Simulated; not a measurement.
# K2Zn2Sb2, revPBE: a self-consistent calculation at fixed positions

Program: an electronic-structure code (development build), plane waves with its own PAW datasets. The cell is disordered. It was generated, and needn't be a real material.

## Input

Lengths are in Å, energies in eV and positions fractional. Keys for the starting density, mixing and convergence are left out.

```yaml
crystal:
  lattice:
    - [5.748262, 0.238578, -0.104577]
    - [0.241852, 6.441352, 0.010304]
    - [0.028198, -0.490343, 5.794174]
  atoms:
    - { symbol: K, position: [0.232955, 0.7026, 0.899753] }
    - { symbol: K, position: [0.729416, 0.685711, 0.448462] }
    - { symbol: Zn, position: [0.710738, 0.961398, 0.979427] }
    - { symbol: Zn, position: [0.530601, 0.180073, 0.551417] }
    - { symbol: Sb, position: [0.758172, 0.402727, 0.926443] }
    - { symbol: Sb, position: [0.156086, 0.301382, 0.247327] }
kpoints:
  mp_grid: { grid: [3, 3, 3], shift: [0.5, 0.0, 0.0] }
magnetization:
  spin_polarized: false
scf:
  occupations: { method: fermi_dirac }
  lower_state_search: "off"
hamiltonian:
  pseudopotentials: { kind: paw }
  xc: revpbe
basis:
  ecutwfc: 420
```

## Result

- Free energy: -22708.1659 eV per cell, -3784.6943 eV per atom (its zero depends on the PAW datasets)
- Energy extrapolated to zero smearing: -22708.0948 eV per cell
- Valence electrons: 72
- k-points at the start of the run: 14
- Spin: not polarised

Electrons near each atom are the smooth valence density's integral over a sphere (radii in Å: K 1.40, Zn 1.40, Sb 1.40). The spheres may overlap, only waves up to 11 Å⁻¹ are summed, and the values aren't ionic charges.

| Atom | Electrons |
|---|---|
| K 1 | 7.85 |
| K 2 | 7.86 |
| Zn 3 | 10.94 |
| Zn 4 | 10.95 |
| Sb 5 | 13.02 |
| Sb 6 | 12.96 |

Long-wave Fourier components of the smooth valence density, as the integral over the cell of the density times exp(-iG·r), in electrons:

| h k l | d, Å | Re | Im |
|---|---|---|---|
| 0 1 0 | 6.404 | -4.93 | -13.1 |
| 0 0 1 | 5.795 | 11.1 | -0.36 |
| 1 0 0 | 5.736 | -5.52 | 14.6 |
| 0 1 -1 | 4.482 | 5.14 | 2.61 |
| 1 1 0 | 4.448 | -11.9 | 4.90 |
| 0 1 1 | 4.133 | -8.72 | 5.98 |
| 1 -1 0 | 4.117 | -5.85 | 1.44 |
| 1 0 -1 | 4.098 | 18.8 | 14.8 |
| 1 0 1 | 4.056 | -1.71 | -2.25 |
| 1 1 -1 | 3.644 | 16.6 | -19.2 |
| 1 -1 1 | 3.429 | 1.46 | -4.11 |
| 1 1 1 | 3.423 | 6.28 | 11.7 |
| 1 -1 -1 | 3.287 | -20.2 | 26.0 |
| 0 2 0 | 3.202 | -10.0 | 4.83 |

This state isn't known to be the ground state.
